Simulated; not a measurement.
# Pt2Mg, LDA: a self-consistent calculation at fixed positions

Program: an electronic-structure code (development build), plane waves with its own PAW datasets. The cell is a crystal's, with a point defect. It was generated, and needn't be a real material.

## Input

Lengths are in Å, energies in eV and positions fractional. Keys for the starting density, mixing and convergence are left out.

```yaml
crystal:
  lattice:
    - [3.274935, -0.03372, 0.005118]
    - [-1.66667, 2.654992, 0.071176]
    - [0.008505, 0.141492, 5.37084]
  atoms:
    - { symbol: Pt, position: [0.956729, 0.991388, 0.972943] }
    - { symbol: Mg, position: [0.288363, 0.671211, 0.240296] }
    - { symbol: Pt, position: [0.683241, 0.386955, 0.735722] }
kpoints:
  mp_grid: { grid: [6, 7, 4], shift: [0.0, 0.5, 0.0] }
magnetization:
  spin_polarized: false
scf:
  occupations: { method: gaussian, width: 0.011 }
  lower_state_search: "off"
hamiltonian:
  pseudopotentials: { kind: paw }
  xc: lda
basis:
  ecutwfc: 420
```

## Result

- Free energy: -26386.2513 eV per cell, -8795.4171 eV per atom (its zero depends on the PAW datasets)
- Energy extrapolated to zero smearing: -26386.2511 eV per cell
- Valence electrons: 46
- k-points at the start of the run: 86
- Spin: not polarised

Electrons near each atom are the smooth valence density's integral over a sphere (radii in Å: Pt 1.40, Mg 1.40). The spheres may overlap, only waves up to 11 Å⁻¹ are summed, and the values aren't ionic charges.

| Atom | Electrons |
|---|---|
| Pt 1 | 18.35 |
| Mg 2 | 9.78 |
| Pt 3 | 17.95 |

Long-wave Fourier components of the smooth valence density, as its integral over the cell times exp(-iG·r), in electrons:

| h k l | d, Å | Re | Im |
|---|---|---|---|
| 0 0 1 | 5.365 | 14.2 | 9.00 |
| 1 -1 0 | 2.808 | 1.96 | -2.92 |
| 1 0 0 | 2.755 | 3.97 | 5.17 |
| 0 0 2 | 2.682 | -7.06 | 0.54 |
| 0 1 0 | 2.635 | -0.86 | 0.23 |
| 1 -1 -1 | 2.514 | -4.07 | -0.76 |
| 1 0 1 | 2.483 | -6.12 | 0.61 |
| 1 -1 1 | 2.462 | 20.6 | 6.55 |
| 1 0 -1 | 2.420 | 22.6 | 1.76 |
| 0 1 1 | 2.417 | 19.9 | -0.72 |
| 0 1 -1 | 2.316 | -2.38 | 3.06 |
| 1 -1 -2 | 1.965 | 12.6 | 0.51 |
| 1 0 2 | 1.953 | 9.06 | 4.02 |
| 0 1 2 | 1.933 | 12.6 | 2.40 |

This state isn't known to be the ground state.
